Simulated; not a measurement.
# GeVO3, PBE0: a self-consistent calculation at fixed positions

Program: an electronic-structure code (development build), plane waves with its own PAW datasets. The cell is a known structure type with other elements put in, at an estimated volume. It was generated, and needn't be a real material.

## Input

Lengths are in Å, energies in eV and positions fractional. Keys for the starting density, mixing and convergence are left out.

```yaml
crystal:
  lattice:
    - [3.58586813, 0.0, 0.0]
    - [0.0, 3.58586813, 0.0]
    - [0.0, 0.0, 3.60218492]
  atoms:
    - { symbol: Ge, position: [0.0, 0.0, 0.0], spin: 0.0 }
    - { symbol: V, position: [0.5, 0.5, 0.5], spin: 2.0 }
    - { symbol: O, position: [0.5, 0.5, 0.0], spin: 0.0 }
    - { symbol: O, position: [0.5, 0.0, 0.5], spin: 0.0 }
    - { symbol: O, position: [0.0, 0.5, 0.5], spin: 0.0 }
kpoints:
  mp_grid: { grid: [2, 2, 2], shift: [0, 0, 0] }
magnetization:
  spin_polarized: true
scf:
  occupations: { method: gaussian, width: 0.0182 }
hamiltonian:
  pseudopotentials: { kind: paw }
  xc: pbe0
basis:
  ecutwfc: 420
```

## Result

The hybrid ran on the mesh above. Its free energy and density were then corrected to a 5×5×5 mesh, by adding the change that a PBE run showed between the two meshes.

- Free energy: -8908.5241 eV per cell, -1781.7048 eV per atom (its zero depends on the PAW datasets)
- Valence electrons: 45
- k-points at the start of the run: 6
- Spin: collinear
- Total spin moment of the cell: about 0.3 μB

Electrons near each atom are the smooth valence density's integral over a sphere (radii in Å: Ge 1.40, V 1.40, O 0.95). The spheres may overlap, only waves up to 11 Å⁻¹ are summed, and the values aren't ionic charges. The spin moments are the program's own, from other spheres that don't overlap.

| Atom | Electrons | Spin moment, μB |
|---|---|---|
| Ge 1 | 12.31 | 0.00 |
| V 2 | 15.26 | 0.41 |
| O 3 | 5.89 | -0.05 |
| O 4 | 5.89 | -0.03 |
| O 5 | 5.89 | -0.03 |

Long-wave Fourier components of the smooth valence density, as its integral over the cell times exp(-iG·r), in electrons:

| h k l | d, Å | Re | Im |
|---|---|---|---|
| 0 0 1 | 3.602 | -3.76 | 0.00 |
| 0 1 0 | 3.586 | -3.73 | 0.00 |
| 1 0 0 | 3.586 | -3.73 | 0.00 |
| 0 1 1 | 2.541 | 11.9 | 0.00 |
| 0 1 -1 | 2.541 | 11.9 | 0.00 |
| 1 0 1 | 2.541 | 11.9 | 0.00 |
| 1 0 -1 | 2.541 | 11.9 | 0.00 |
| 1 1 0 | 2.536 | 11.8 | 0.00 |
| 1 -1 0 | 2.536 | 11.8 | 0.00 |
| 1 1 1 | 2.073 | 11.3 | 0.00 |
| 1 1 -1 | 2.073 | 11.3 | 0.00 |
| 1 -1 1 | 2.073 | 11.3 | 0.00 |
| 1 -1 -1 | 2.073 | 11.3 | 0.00 |
| 0 0 2 | 1.801 | 19.5 | 0.00 |

This state isn't known to be the ground state. A hybrid can settle in a wrong state on a partly filled d or f shell, so these values are doubtful.
